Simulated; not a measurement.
# Zn2YSb2, a composed functional: a self-consistent calculation at fixed positions

Program: an electronic-structure code (development build), plane waves with its own PAW datasets. The cell is a known structure type with other elements put in, then strained and with its atoms displaced. It was generated, and needn't be a real material.

## Input

Lengths are in Å, energies in eV and positions fractional. Keys for the starting density, mixing and convergence are left out.

```yaml
crystal:
  lattice:
    - [2.155363, 3.856873, 0.003929]
    - [-2.261179, 3.917966, -0.053276]
    - [0.098087, -0.048852, 7.687519]
  atoms:
    - { symbol: Zn, position: [0.314815, 0.336396, 0.646975] }
    - { symbol: Zn, position: [0.636433, 0.690362, 0.406311] }
    - { symbol: "Y", position: [0.994472, 0.0398, 0.024225] }
    - { symbol: Sb, position: [0.307111, 0.345661, 0.269416] }
    - { symbol: Sb, position: [0.667152, 0.654589, 0.732227] }
kpoints:
  mp_grid: { grid: [3, 3, 1], shift: [0, 0, 0] }
magnetization:
  spin_polarized: false
scf:
  occupations: { method: fermi_dirac }
hamiltonian:
  pseudopotentials: { kind: paw }
  xc:
    exchange: pbe
    correlation: pbe
    exx: { coeff: 0.148, omega: 0.25 }
basis:
  ecutwfc: 420
```

## Result

The hybrid ran on the mesh above. Its free energy and density were then corrected to a 5×5×3 mesh, by adding the change that a PBE run showed between the two meshes.

- Free energy: -23463.5746 eV per cell, -4692.7149 eV per atom (its zero depends on the PAW datasets)
- Valence electrons: 65
- k-points at the start of the run: 5
- Spin: not polarised

Electrons near each atom are the smooth valence density's integral over a sphere (radii in Å: Zn 1.40, Y 1.40, Sb 1.40). The spheres may overlap, only waves up to 11 Å⁻¹ are summed, and the values aren't ionic charges.

| Atom | Electrons |
|---|---|
| Zn 1 | 11.25 |
| Zn 2 | 11.23 |
| Y 3 | 8.71 |
| Sb 4 | 13.23 |
| Sb 5 | 13.31 |

Long-wave Fourier components of the smooth valence density, as its integral over the cell times exp(-iG·r), in electrons:

| h k l | d, Å | Re | Im |
|---|---|---|---|
| 0 0 1 | 7.685 | -9.91 | 1.28 |
| 1 1 0 | 3.886 | -14.3 | -2.98 |
| 0 1 0 | 3.884 | -14.1 | -0.98 |
| 0 0 2 | 3.843 | -13.4 | -2.17 |
| 1 0 0 | 3.794 | -12.4 | -2.04 |
| 0 1 -1 | 3.507 | 18.5 | -0.97 |
| 1 1 -1 | 3.485 | 7.15 | 2.36 |
| 1 1 1 | 3.451 | 20.0 | -0.45 |
| 0 1 1 | 3.427 | 6.90 | -6.49 |
| 1 0 1 | 3.424 | 6.55 | -2.25 |
| 1 0 -1 | 3.381 | 20.9 | 1.58 |
| 0 1 -2 | 2.771 | 24.2 | 3.80 |
| 1 1 -2 | 2.749 | 3.02 | -4.13 |
| 1 0 2 | 2.722 | 0.82 | 2.01 |

This state isn't known to be the ground state.
